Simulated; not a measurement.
# PbSe, r2SCAN: a self-consistent calculation at fixed positions

Program: an electronic-structure code (development build), plane waves with its own PAW datasets. The cell is strained, with displaced atoms. It was generated, and needn't be a real material.

## Input

Lengths are in Å, energies in eV and positions fractional. Keys for the starting density, mixing and convergence are left out.

```yaml
crystal:
  lattice:
    - [-0.059655, 3.014942, 3.056211]
    - [3.040205, -0.04247, 3.039025]
    - [3.07683, 3.034381, -0.079094]
  atoms:
    - { symbol: Pb, position: [0.989529, 0.026618, 0.004728] }
    - { symbol: Se, position: [0.518356, 0.500697, 0.50378] }
kpoints:
  mp_grid: { grid: [5, 5, 5], shift: [0.5, 0.0, 0.0] }
magnetization:
  spin_polarized: false
scf:
  occupations: { method: fermi_dirac }
  lower_state_search: "off"
hamiltonian:
  pseudopotentials: { kind: paw }
  xc: r2scan
basis:
  ecutwfc: 500
```

## Result

- Free energy: -17400.3197 eV per cell, -8700.1599 eV per atom (its zero depends on the PAW datasets)
- Energy extrapolated to zero smearing: -17400.3195 eV per cell
- Valence electrons: 30
- k-points at the start of the run: 63
- Spin: not polarised

Electrons near each atom are the smooth valence density's integral over a sphere (radii in Å: Pb 1.40, Se 1.40). The spheres may overlap, only waves up to 11 Å⁻¹ are summed, and the values aren't ionic charges.

| Atom | Electrons |
|---|---|
| Pb 1 | 11.85 |
| Se 2 | 15.01 |

Long-wave Fourier components of the smooth valence density, as its integral over the cell times exp(-iG·r), in electrons:

| h k l | d, Å | Re | Im |
|---|---|---|---|
| 0 0 1 | 3.600 | -3.39 | 0.03 |
| 1 0 0 | 3.570 | -3.33 | 1.96 |
| 0 1 0 | 3.545 | -3.51 | -1.38 |
| 1 1 1 | 3.479 | -3.34 | 0.59 |
| 0 1 1 | 3.087 | 18.7 | -1.80 |
| 1 1 0 | 3.086 | 18.7 | -2.11 |
| 1 0 1 | 3.045 | 18.5 | -1.28 |
| 1 0 -1 | 2.217 | 13.6 | -0.30 |
| 0 1 -1 | 2.190 | 13.4 | -0.52 |
| 1 -1 0 | 2.177 | 13.2 | 0.20 |
| 1 1 2 | 2.159 | 13.1 | -2.17 |
| 1 2 1 | 2.149 | 12.9 | -2.65 |
| 2 1 1 | 2.146 | 12.8 | -2.44 |
| 1 1 -1 | 1.884 | -3.36 | 0.42 |

This state isn't known to be the ground state.
